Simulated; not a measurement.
# HSiGaBe, PBE: a self-consistent calculation at fixed positions

Program: an electronic-structure code (development build), plane waves with its own PAW datasets. The cell is a known structure type with other elements put in, then strained and with its atoms displaced. It was generated, and needn't be a real material.

## Input

Lengths are in Å, energies in eV and positions fractional. Keys for the starting density, mixing and convergence are left out.

```yaml
crystal:
  lattice:
    - [3.673497, -0.004565, -0.11869]
    - [-1.840702, 3.142995, 0.07961]
    - [-0.138178, 0.027242, 4.220786]
  atoms:
    - { symbol: H, position: [0.669348, 0.265649, 0.953931] }
    - { symbol: Si, position: [0.30543, 0.681922, 0.444512] }
    - { symbol: Ga, position: [0.683474, 0.278586, 0.570104] }
    - { symbol: Be, position: [0.008912, 0.982863, 0.027684] }
kpoints:
  mp_grid: { grid: [6, 6, 4], shift: [0.0, 0.0, 0.5] }
magnetization:
  spin_polarized: false
scf:
  occupations: { method: fermi_dirac }
  lower_state_search: "off"
hamiltonian:
  pseudopotentials: { kind: paw }
  xc: pbe
basis:
  ecutwfc: 420
```

## Result

- Free energy: -4522.8263 eV per cell, -1130.7066 eV per atom (its zero depends on the PAW datasets)
- Energy extrapolated to zero smearing: -4522.8129 eV per cell
- Valence electrons: 20
- k-points at the start of the run: 72
- Spin: not polarised

Electrons near each atom are the smooth valence density's integral over a sphere (radii in Å: H 0.66, Si 1.40, Ga 1.40, Be 1.31). The spheres may overlap, only waves up to 11 Å⁻¹ are summed, and the values aren't ionic charges.

| Atom | Electrons |
|---|---|
| H 1 | 0.65 |
| Si 2 | 4.04 |
| Ga 3 | 12.98 |
| Be 4 | 1.37 |

Long-wave Fourier components of the smooth valence density, as its integral over the cell times exp(-iG·r), in electrons:

| h k l | d, Å | Re | Im |
|---|---|---|---|
| 0 0 1 | 4.214 | -9.89 | 3.82 |
| 1 -1 0 | 3.170 | -8.82 | -4.87 |
| 1 0 0 | 3.165 | -4.05 | 7.90 |
| 0 1 0 | 3.140 | -1.73 | -8.64 |
| 1 -1 -1 | 2.613 | 4.32 | 6.46 |
| 1 0 -1 | 2.593 | 6.82 | -4.32 |
| 0 1 1 | 2.534 | 5.45 | 5.65 |
| 0 1 -1 | 2.503 | -2.15 | 6.87 |
| 1 0 1 | 2.472 | -0.45 | -7.26 |
| 1 -1 1 | 2.460 | 8.19 | 0.51 |
| 0 0 2 | 2.107 | 5.21 | -5.25 |
| 2 -1 0 | 1.834 | 5.58 | -3.58 |
| 1 -2 0 | 1.820 | 4.47 | -4.83 |
| 1 1 0 | 1.817 | 6.19 | 1.61 |

This state isn't known to be the ground state.
